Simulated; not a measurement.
# Er2Rh4, r2SCAN: a self-consistent calculation at fixed positions

Program: an electronic-structure code (development build), plane waves with its own PAW datasets. The cell is strained, with displaced atoms. It was generated, and needn't be a real material.

## Input

Lengths are in Å, energies in eV and positions fractional. Keys for the starting density, mixing and convergence are left out.

```yaml
crystal:
  lattice:
    - [-0.004371, 3.814979, 3.813016]
    - [3.818254, -0.008439, 3.817084]
    - [3.81209, 3.812882, -0.002275]
  atoms:
    - { symbol: Er, position: [0.989474, 0.011778, 0.987875] }
    - { symbol: Er, position: [0.250732, 0.246868, 0.249888] }
    - { symbol: Rh, position: [0.54781, 0.658291, 0.664738] }
    - { symbol: Rh, position: [0.129202, 0.61362, 0.648755] }
    - { symbol: Rh, position: [0.560172, 0.663497, 0.13023] }
    - { symbol: Rh, position: [0.639594, 0.075489, 0.654106] }
kpoints:
  mp_grid: { grid: [4, 4, 4], shift: [0.5, 0.5, 0.5] }
magnetization:
  spin_polarized: true
scf:
  occupations: { method: fermi_dirac, width: 0.0939 }
hamiltonian:
  pseudopotentials: { kind: paw }
  xc: r2scan
basis:
  ecutwfc: 500
```

## Result

- Free energy: -49863.8386 eV per cell, -8310.6398 eV per atom (its zero depends on the PAW datasets)
- Energy extrapolated to zero smearing: -49863.7555 eV per cell
- Valence electrons: 112
- k-points at the start of the run: 32
- Spin: collinear
- Total spin moment of the cell: about 5.8 μB

Electrons near each atom are the smooth valence density's integral over a sphere (radii in Å: Er 1.40, Rh 1.40). The spheres may overlap, only waves up to 11 Å⁻¹ are summed, and the values aren't ionic charges. The spin moments are the program's own, from other spheres that don't overlap.

| Atom | Electrons | Spin moment, μB |
|---|---|---|
| Er 1 | 19.87 | 2.92 |
| Er 2 | 19.85 | 2.93 |
| Rh 3 | 16.45 | -0.02 |
| Rh 4 | 16.39 | -0.04 |
| Rh 5 | 16.41 | -0.02 |
| Rh 6 | 16.41 | -0.03 |

Long-wave Fourier components of the smooth valence density, as the integral over the cell of the density times exp(-iG·r), in electrons:

| h k l | d, Å | Re | Im |
|---|---|---|---|
| 0 1 0 | 4.415 | 5.19 | 6.93 |
| 1 0 0 | 4.409 | -7.59 | -6.77 |
| 0 0 1 | 4.405 | 4.07 | 7.75 |
| 1 1 1 | 4.402 | -1.54 | -0.77 |
| 1 0 1 | 3.818 | -3.07 | 2.15 |
| 0 1 1 | 3.817 | -4.78 | 0.48 |
| 1 1 0 | 3.816 | 2.23 | -0.04 |
| 1 -1 0 | 2.703 | 23.1 | 18.4 |
| 0 1 -1 | 2.701 | 27.6 | -1.82 |
| 1 2 1 | 2.700 | 27.2 | -2.49 |
| 1 0 -1 | 2.698 | 25.0 | 1.79 |
| 2 1 1 | 2.697 | 26.3 | 2.85 |
| 1 1 2 | 2.696 | 26.2 | -0.51 |
| 1 -1 1 | 2.305 | 17.3 | -22.8 |

This state isn't known to be the ground state. An open f shell has many self-consistent states, and a run often ends in a higher one.
